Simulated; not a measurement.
# N2SbTh2, PBE: a self-consistent calculation at fixed positions

Program: an electronic-structure code (development build), plane waves with its own PAW datasets. The cell is strained, with displaced atoms. It was generated, and needn't be a real material.

## Input

Lengths are in Å, energies in eV and positions fractional. Keys for the starting density, mixing and convergence are left out.

```yaml
crystal:
  lattice:
    - [0.039505, 4.177417, 0.051481]
    - [4.062764, 0.039505, 0.02727]
    - [2.005437, 2.022193, -6.937195]
  atoms:
    - { symbol: "N", position: [0.250027, 0.797011, 0.452372] }
    - { symbol: "N", position: [0.773614, 0.262384, 0.481734] }
    - { symbol: Sb, position: [0.986453, 0.974485, 0.013505] }
    - { symbol: Th, position: [0.320373, 0.379503, 0.313244] }
    - { symbol: Th, position: [0.695197, 0.665087, 0.684358] }
kpoints:
  mp_grid: { grid: [5, 5, 3], shift: [0.0, 0.5, 0.0] }
magnetization:
  spin_polarized: false
scf:
  occupations: { method: fermi_dirac }
  lower_state_search: "off"
hamiltonian:
  pseudopotentials: { kind: paw }
  xc: pbe
basis:
  ecutwfc: 420
```

## Result

- Free energy: -33726.1270 eV per cell, -6745.2254 eV per atom (its zero depends on the PAW datasets)
- Energy extrapolated to zero smearing: -33726.0891 eV per cell
- Valence electrons: 49
- k-points at the start of the run: 38
- Spin: not polarised

Electrons near each atom are the smooth valence density's integral over a sphere (radii in Å: N 1.02, Sb 1.40, Th 1.40). The spheres may overlap, only waves up to 11 Å⁻¹ are summed, and the values aren't ionic charges.

| Atom | Electrons |
|---|---|
| N 1 | 4.92 |
| N 2 | 4.86 |
| Sb 3 | 13.07 |
| Th 4 | 8.78 |
| Th 5 | 8.48 |

Long-wave Fourier components of the smooth valence density, as its integral over the cell times exp(-iG·r), in electrons:

| h k l | d, Å | Re | Im |
|---|---|---|---|
| 0 0 1 | 6.974 | -3.48 | -3.23 |
| 1 0 0 | 4.028 | 6.91 | 1.04 |
| 1 0 1 | 3.974 | 1.09 | 0.24 |
| 0 1 0 | 3.914 | 4.30 | 2.53 |
| 0 1 1 | 3.886 | 5.19 | 1.64 |
| 0 0 2 | 3.487 | 9.99 | 1.39 |
| 1 0 -1 | 3.145 | 17.7 | 0.99 |
| 0 1 -1 | 3.079 | 15.2 | 1.52 |
| 1 0 2 | 3.070 | 18.3 | -0.34 |
| 0 1 2 | 3.040 | 16.2 | -1.14 |
| 1 1 1 | 2.940 | 8.95 | 0.44 |
| 1 -1 0 | 2.885 | 8.67 | -0.76 |
| 1 1 0 | 2.735 | 11.1 | 0.94 |
| 1 1 2 | 2.683 | 12.3 | 1.84 |

This state isn't known to be the ground state.
